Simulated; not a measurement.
# I4Al4O2, PBEsol: a self-consistent calculation at fixed positions

Program: an electronic-structure code (development build), plane waves with its own PAW datasets. The cell is a known structure type with other elements put in, at an estimated volume. It was generated, and needn't be a real material.

## Input

Lengths are in Å, energies in eV and positions fractional. Keys for the starting density, mixing and convergence are left out.

```yaml
crystal:
  lattice:
    - [0.0, 0.0, 5.894674]
    - [6.748176, 0.0, 0.0]
    - [3.374088, 5.897132, -2.947337]
  atoms:
    - { symbol: I, position: [0.84922, 0.29914, 0.69844] }
    - { symbol: I, position: [0.15078, 0.70086, 0.30156] }
    - { symbol: I, position: [0.65078, 0.99758, 0.30156] }
    - { symbol: I, position: [0.34922, 0.00242, 0.69844] }
    - { symbol: Al, position: [0.59013, 0.58214, 0.18026] }
    - { symbol: Al, position: [0.40987, 0.41786, 0.81974] }
    - { symbol: Al, position: [0.90987, 0.7624, 0.81974] }
    - { symbol: Al, position: [0.09013, 0.2376, 0.18026] }
    - { symbol: O, position: [0.25, 0.5, 0.0] }
    - { symbol: O, position: [0.75, 0.5, 0.0] }
kpoints:
  mp_grid: { grid: [4, 3, 3], shift: [0.5, 0.0, 0.0] }
magnetization:
  spin_polarized: false
scf:
  occupations: { method: fermi_dirac }
  lower_state_search: "off"
hamiltonian:
  pseudopotentials: { kind: paw }
  xc: pbesol
basis:
  ecutwfc: 420
```

## Result

- Free energy: -32950.1447 eV per cell, -3295.0145 eV per atom (its zero depends on the PAW datasets)
- Energy extrapolated to zero smearing: -32950.0506 eV per cell
- Valence electrons: 92
- k-points at the start of the run: 12
- Spin: not polarised

Electrons near each atom are the smooth valence density's integral over a sphere (radii in Å: I 1.40, Al 1.40, O 0.95). The spheres may overlap, only waves up to 11 Å⁻¹ are summed, and the values aren't ionic charges.

| Atom | Electrons |
|---|---|
| I 1 | 15.06 |
| I 2 | 15.06 |
| I 3 | 15.06 |
| I 4 | 15.06 |
| Al 5 | 1.77 |
| Al 6 | 1.77 |
| Al 7 | 1.77 |
| Al 8 | 1.77 |
| O 9 | 5.60 |
| O 10 | 5.60 |

Long-wave Fourier components of the smooth valence density, as its integral over the cell times exp(-iG·r), in electrons:

| h k l | d, Å | Re | Im |
|---|---|---|---|
| 0 0 1 | 5.897 | -4.27 | 0.00 |
| 0 1 0 | 5.857 | 6.23 | 0.00 |
| 0 1 1 | 5.857 | 6.23 | 0.00 |
| 1 1 1 | 3.547 | 32.5 | 0.00 |
| 1 1 -1 | 3.547 | -32.5 | 0.00 |
| 1 -1 0 | 3.547 | -32.5 | 0.00 |
| 1 -1 -2 | 3.547 | 32.5 | 0.00 |
| 0 1 2 | 3.397 | -34.9 | 0.00 |
| 0 1 -1 | 3.397 | -34.9 | 0.00 |
| 0 2 1 | 3.374 | -4.98 | 0.00 |
| 0 0 2 | 2.949 | -23.8 | 0.00 |
| 2 0 -1 | 2.947 | 32.4 | 0.00 |
| 0 2 0 | 2.929 | 12.2 | 0.00 |
| 0 2 2 | 2.929 | 12.2 | 0.00 |

This state isn't known to be the ground state.
